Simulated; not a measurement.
# Y2Rh4, a composed functional: a self-consistent calculation at fixed positions

Program: an electronic-structure code (development build), plane waves with its own PAW datasets. The cell is a known structure type with other elements put in, at an estimated volume. It was generated, and needn't be a real material.

## Input

Lengths are in Å, energies in eV and positions fractional. Keys for the starting density, mixing and convergence are left out.

```yaml
crystal:
  lattice:
    - [0.0, 3.732946, 3.732946]
    - [3.732946, 0.0, 3.732946]
    - [3.732946, 3.732946, 0.0]
  atoms:
    - { symbol: "Y", position: [0.0, 0.0, 0.0] }
    - { symbol: "Y", position: [0.25, 0.25, 0.25] }
    - { symbol: Rh, position: [0.625, 0.625, 0.625] }
    - { symbol: Rh, position: [0.125, 0.625, 0.625] }
    - { symbol: Rh, position: [0.625, 0.625, 0.125] }
    - { symbol: Rh, position: [0.625, 0.125, 0.625] }
kpoints:
  mp_grid: { grid: [4, 4, 4], shift: [0.0, 0.0, 0.0] }
magnetization:
  spin_polarized: false
scf:
  occupations: { method: fermi_dirac }
  lower_state_search: "off"
hamiltonian:
  pseudopotentials: { kind: paw }
  xc:
    exchange: { pbe: { weight: 1.0, kappa: 0.481, mu: 0.2597 } }
    correlation: lyp
basis:
  ecutwfc: 420
```

## Result

- Free energy: -33392.3287 eV per cell, -5565.3881 eV per atom (its zero depends on the PAW datasets)
- Energy extrapolated to zero smearing: -33392.2539 eV per cell
- Valence electrons: 90
- k-points at the start of the run: 8
- Spin: not polarised

Electrons near each atom are the smooth valence density's integral over a sphere (radii in Å: Y 1.40, Rh 1.40). The spheres may overlap, only waves up to 11 Å⁻¹ are summed, and the values aren't ionic charges.

| Atom | Electrons |
|---|---|
| Y 1 | 9.01 |
| Y 2 | 9.01 |
| Rh 3 | 16.47 |
| Rh 4 | 16.47 |
| Rh 5 | 16.47 |
| Rh 6 | 16.47 |

Long-wave Fourier components of the smooth valence density, as its integral over the cell times exp(-iG·r), in electrons:

| h k l | d, Å | Re | Im |
|---|---|---|---|
| 0 1 0 | 4.310 | -11.7 | 11.7 |
| 1 0 0 | 4.310 | -11.7 | 11.7 |
| 1 1 1 | 4.310 | -11.7 | -11.7 |
| 0 0 1 | 4.310 | -11.7 | 11.7 |
| 0 1 -1 | 2.640 | 8.82 | 0.00 |
| 1 0 -1 | 2.640 | 8.82 | 0.00 |
| 1 2 1 | 2.640 | 8.82 | 0.00 |
| 1 -1 0 | 2.640 | 8.82 | 0.00 |
| 2 1 1 | 2.640 | 8.82 | 0.00 |
| 1 1 2 | 2.640 | 8.82 | 0.00 |
| 0 2 1 | 2.251 | 14.8 | 14.8 |
| 2 0 1 | 2.251 | 14.8 | 14.8 |
| 2 2 1 | 2.251 | 14.8 | -14.8 |
| 0 1 2 | 2.251 | 14.8 | 14.8 |

This state isn't known to be the ground state.
